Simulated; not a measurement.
# ZrRe2Cl6, PBE: a self-consistent calculation at fixed positions

Program: an electronic-structure code (development build), plane waves with its own PAW datasets. The cell is a known structure type with other elements put in, at an estimated volume. It was generated, and needn't be a real material.

## Input

Lengths are in Å, energies in eV and positions fractional. Keys for the starting density, mixing and convergence are left out.

```yaml
crystal:
  lattice:
    - [0.0, 4.654585, 4.654585]
    - [4.654585, 0.0, 4.654585]
    - [4.654585, 4.654585, 0.0]
  atoms:
    - { symbol: Zr, position: [0.0, 0.0, 0.0] }
    - { symbol: Re, position: [0.25, 0.25, 0.25] }
    - { symbol: Re, position: [0.75, 0.75, 0.75] }
    - { symbol: Cl, position: [0.76, 0.24, 0.24] }
    - { symbol: Cl, position: [0.24, 0.76, 0.24] }
    - { symbol: Cl, position: [0.24, 0.76, 0.76] }
    - { symbol: Cl, position: [0.76, 0.24, 0.76] }
    - { symbol: Cl, position: [0.24, 0.24, 0.76] }
    - { symbol: Cl, position: [0.76, 0.76, 0.24] }
kpoints:
  mp_grid: { grid: [4, 4, 4], shift: [0.0, 0.0, 0.0] }
magnetization:
  spin_polarized: false
scf:
  occupations: { method: fermi_dirac }
  lower_state_search: "off"
hamiltonian:
  pseudopotentials: { kind: paw }
  xc: pbe
basis:
  ecutwfc: 420
```

## Result

- Free energy: -32387.0268 eV per cell, -3598.5585 eV per atom (its zero depends on the PAW datasets)
- Energy extrapolated to zero smearing: -32386.6168 eV per cell
- Valence electrons: 84
- k-points at the start of the run: 8
- Spin: not polarised

Electrons near each atom are the smooth valence density's integral over a sphere (radii in Å: Zr 1.40, Re 1.40, Cl 1.28). The spheres may overlap, only waves up to 11 Å⁻¹ are summed, and the values aren't ionic charges.

| Atom | Electrons |
|---|---|
| Zr 1 | 11.07 |
| Re 2 | 12.91 |
| Re 3 | 12.91 |
| Cl 4 | 6.32 |
| Cl 5 | 6.32 |
| Cl 6 | 6.32 |
| Cl 7 | 6.32 |
| Cl 8 | 6.32 |
| Cl 9 | 6.32 |

Long-wave Fourier components of the smooth valence density, as its integral over the cell times exp(-iG·r), in electrons:

| h k l | d, Å | Re | Im |
|---|---|---|---|
| 0 0 1 | 5.375 | 11.4 | 0.00 |
| 0 1 0 | 5.375 | 11.4 | 0.00 |
| 1 0 0 | 5.375 | 11.4 | 0.00 |
| 1 1 1 | 5.375 | 11.4 | 0.00 |
| 0 1 1 | 4.655 | -3.47 | 0.00 |
| 1 0 1 | 4.655 | -3.47 | 0.00 |
| 1 1 0 | 4.655 | -3.47 | 0.00 |
| 1 2 1 | 3.291 | 16.6 | 0.00 |
| 2 1 1 | 3.291 | 16.6 | 0.00 |
| 0 1 -1 | 3.291 | 16.6 | 0.00 |
| 1 0 -1 | 3.291 | 16.6 | 0.00 |
| 1 1 2 | 3.291 | 16.6 | 0.00 |
| 1 -1 0 | 3.291 | 16.6 | 0.00 |
| 0 1 2 | 2.807 | 5.05 | 0.00 |

This state isn't known to be the ground state.
